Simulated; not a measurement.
# K3BaI4, PBE0: a self-consistent calculation at fixed positions

Program: an electronic-structure code (development build), plane waves with its own PAW datasets. The cell is a crystal's, with a point defect. It was generated, and needn't be a real material.

## Input

Lengths are in Å, energies in eV and positions fractional. Keys for the starting density, mixing and convergence are left out.

```yaml
crystal:
  lattice:
    - [-6.958587, -0.101034, -0.084719]
    - [0.084719, -0.021068, 6.979689]
    - [3.622687, 7.119898, 3.511136]
  atoms:
    - { symbol: K, position: [0.00196, 0.999908, 0.007407] }
    - { symbol: Ba, position: [0.492752, 0.438484, 0.024123] }
    - { symbol: K, position: [0.769659, 0.726424, 0.498691] }
    - { symbol: K, position: [0.271818, 0.213838, 0.508663] }
    - { symbol: I, position: [0.765094, 0.225335, 0.523533] }
    - { symbol: I, position: [0.235983, 0.789226, 0.483528] }
    - { symbol: I, position: [0.017239, 0.491836, 0.018304] }
    - { symbol: I, position: [0.470612, 0.023151, 0.999104] }
kpoints:
  mp_grid: { grid: [2, 2, 2], shift: [0, 0, 0] }
magnetization:
  spin_polarized: false
scf:
  occupations: { method: fermi_dirac }
hamiltonian:
  pseudopotentials: { kind: paw }
  xc: pbe0
total_charge: 2
basis:
  ecutwfc: 420
```

## Result

The hybrid ran on the mesh above. Its free energy and density were then corrected to a 3×3×3 mesh, by adding the change that a PBE run showed between the two meshes.

- Free energy: -40657.6207 eV per cell, -5082.2026 eV per atom (its zero depends on the PAW datasets)
- Valence electrons: 103
- k-points at the start of the run: 8
- Spin: not polarised

Electrons near each atom are the smooth valence density's integral over a sphere (radii in Å: K 1.40, Ba 1.40, I 1.40). The spheres may overlap, only waves up to 11 Å⁻¹ are summed, and the values aren't ionic charges.

| Atom | Electrons |
|---|---|
| K 1 | 7.82 |
| Ba 2 | 7.30 |
| K 3 | 7.80 |
| K 4 | 7.83 |
| I 5 | 15.03 |
| I 6 | 15.02 |
| I 7 | 15.07 |
| I 8 | 15.13 |

Long-wave Fourier components of the smooth valence density, as its integral over the cell times exp(-iG·r), in electrons:

| h k l | d, Å | Re | Im |
|---|---|---|---|
| 0 0 1 | 7.078 | 0.08 | -2.19 |
| 1 0 -1 | 6.315 | 1.27 | -3.71 |
| 0 1 0 | 6.275 | 7.21 | -5.88 |
| 0 1 1 | 6.243 | -2.02 | -3.05 |
| 1 0 0 | 6.172 | 3.06 | -4.78 |
| 1 -1 -1 | 4.987 | 0.02 | 1.02 |
| 1 1 0 | 4.867 | -1.44 | 0.66 |
| 1 -1 -2 | 4.108 | -26.0 | -10.2 |
| 1 1 -1 | 4.057 | -26.4 | 3.66 |
| 1 -1 0 | 4.046 | -25.1 | -8.86 |
| 1 1 1 | 3.965 | -25.8 | 4.83 |
| 1 0 -2 | 3.958 | -1.75 | -2.12 |
| 0 1 -1 | 3.921 | -6.84 | -6.24 |
| 0 1 2 | 3.897 | -0.26 | -0.44 |

This state isn't known to be the ground state.
